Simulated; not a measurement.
# Ni2O6B2, r2SCAN: a self-consistent calculation at fixed positions

Program: an electronic-structure code (development build), plane waves with its own PAW datasets. The cell is a known structure type with other elements put in, at an estimated volume. It was generated, and needn't be a real material.

## Input

Lengths are in Å, energies in eV and positions fractional. Keys for the starting density, mixing and convergence are left out.

```yaml
crystal:
  lattice:
    - [2.2761503, 3.94240406, 0.0]
    - [-2.2761503, 3.94240406, 0.0]
    - [0.0, -2.6282687, 4.72185987]
  atoms:
    - { symbol: Ni, position: [0.0, 0.0, 0.0] }
    - { symbol: Ni, position: [0.5, 0.5, 0.5] }
    - { symbol: O, position: [0.95, 0.25, 0.75] }
    - { symbol: O, position: [0.55, 0.95, 0.75] }
    - { symbol: O, position: [0.25, 0.55, 0.75] }
    - { symbol: O, position: [0.05, 0.75, 0.25] }
    - { symbol: O, position: [0.45, 0.05, 0.25] }
    - { symbol: O, position: [0.75, 0.45, 0.25] }
    - { symbol: B, position: [0.25, 0.25, 0.75] }
    - { symbol: B, position: [0.75, 0.75, 0.25] }
kpoints:
  mp_grid: { grid: [5, 5, 4], shift: [0.5, 0.5, 0.5] }
magnetization:
  spin_polarized: false
scf:
  occupations: { method: methfessel_paxton, width: 0.0582 }
  lower_state_search: "off"
hamiltonian:
  pseudopotentials: { kind: paw }
  xc: r2scan
basis:
  ecutwfc: 500
```

## Result

- Free energy: -15416.2672 eV per cell, -1541.6267 eV per atom (its zero depends on the PAW datasets)
- Energy extrapolated to zero smearing: -15416.2671 eV per cell
- Valence electrons: 78
- k-points at the start of the run: 30
- Spin: not polarised

Electrons near each atom are the smooth valence density's integral over a sphere (radii in Å: Ni 1.38, O 0.95, B 1.15). The spheres may overlap, only waves up to 11 Å⁻¹ are summed, and the values aren't ionic charges.

| Atom | Electrons |
|---|---|
| Ni 1 | 17.98 |
| Ni 2 | 17.98 |
| O 3 | 5.89 |
| O 4 | 5.89 |
| O 5 | 5.89 |
| O 6 | 5.89 |
| O 7 | 5.89 |
| O 8 | 5.89 |
| B 9 | 5.46 |
| B 10 | 5.46 |

Long-wave Fourier components of the smooth valence density, as its integral over the cell times exp(-iG·r), in electrons:

| h k l | d, Å | Re | Im |
|---|---|---|---|
| 1 1 0 | 3.445 | 21.9 | 0.00 |
| 0 1 -1 | 3.445 | 21.9 | 0.00 |
| 1 0 -1 | 3.445 | 21.9 | 0.00 |
| 0 1 1 | 2.635 | 30.0 | 0.00 |
| 1 0 1 | 2.635 | 30.0 | 0.00 |
| 1 1 -2 | 2.635 | 30.0 | 0.00 |
| 0 0 2 | 2.361 | -0.19 | 0.00 |
| 1 2 -1 | 2.276 | 14.1 | 0.00 |
| 2 1 -1 | 2.276 | 14.1 | 0.00 |
| 1 -1 0 | 2.276 | 14.1 | 0.00 |
| 1 2 0 | 2.050 | -15.7 | 0.00 |
| 1 2 -2 | 2.050 | 15.7 | 0.00 |
| 2 1 0 | 2.050 | 15.7 | 0.00 |
| 2 1 -2 | 2.050 | -15.7 | 0.00 |

This state isn't known to be the ground state.
